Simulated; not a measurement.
# Sr2ZnN2, r2SCAN: a self-consistent calculation at fixed positions

Program: an electronic-structure code (development build), plane waves with its own PAW datasets. The cell is disordered. It was generated, and needn't be a real material.

## Input

Lengths are in Å, energies in eV and positions fractional. Keys for the starting density, mixing and convergence are left out.

```yaml
crystal:
  lattice:
    - [4.866002, 0.051022, 0.201352]
    - [-0.973407, 5.295718, 0.247885]
    - [0.885374, -0.312677, 4.168359]
  atoms:
    - { symbol: Sr, position: [0.16054, 0.999922, 0.819798] }
    - { symbol: Sr, position: [0.533354, 0.67304, 0.186819] }
    - { symbol: Zn, position: [0.740696, 0.265811, 0.56178] }
    - { symbol: "N", position: [0.140902, 0.454089, 0.652205] }
    - { symbol: "N", position: [0.557176, 0.184301, 0.139118] }
kpoints:
  mp_grid: { grid: [4, 4, 4], shift: [0.0, 0.0, 0.0] }
magnetization:
  spin_polarized: false
scf:
  occupations: { method: fermi_dirac, width: 0.0107 }
  lower_state_search: "off"
hamiltonian:
  pseudopotentials: { kind: paw }
  xc: r2scan
basis:
  ecutwfc: 500
```

## Result

- Free energy: -11204.9490 eV per cell, -2240.9898 eV per atom (its zero depends on the PAW datasets)
- Energy extrapolated to zero smearing: -11204.9487 eV per cell
- Valence electrons: 42
- k-points at the start of the run: 36
- Spin: not polarised

Electrons near each atom are the smooth valence density's integral over a sphere (radii in Å: Sr 1.40, Zn 1.40, N 1.02). The spheres may overlap, only waves up to 11 Å⁻¹ are summed, and the values aren't ionic charges.

| Atom | Electrons |
|---|---|
| Sr 1 | 8.08 |
| Sr 2 | 8.07 |
| Zn 3 | 11.17 |
| N 4 | 4.54 |
| N 5 | 4.56 |

Long-wave Fourier components of the smooth valence density, as the integral over the cell of the density times exp(-iG·r), in electrons:

| h k l | d, Å | Re | Im |
|---|---|---|---|
| 0 1 0 | 5.312 | 0.22 | -9.58 |
| 1 0 0 | 4.661 | -4.97 | 3.72 |
| 0 0 1 | 4.140 | -3.54 | 3.78 |
| 1 -1 0 | 3.814 | -7.00 | -0.99 |
| 1 0 1 | 3.546 | 1.22 | 5.22 |
| 0 1 -1 | 3.304 | -0.56 | 5.83 |
| 1 1 0 | 3.258 | 9.44 | -3.67 |
| 0 1 1 | 3.228 | 10.6 | 10.5 |
| 1 -1 1 | 3.161 | 12.5 | -5.59 |
| 1 0 -1 | 2.782 | -7.21 | -16.1 |
| 1 1 1 | 2.775 | -4.21 | 0.26 |
| 0 2 0 | 2.656 | -5.35 | -2.37 |
| 1 -1 -1 | 2.547 | 5.85 | 0.63 |
| 1 -2 0 | 2.482 | 6.45 | -18.8 |

This state isn't known to be the ground state.
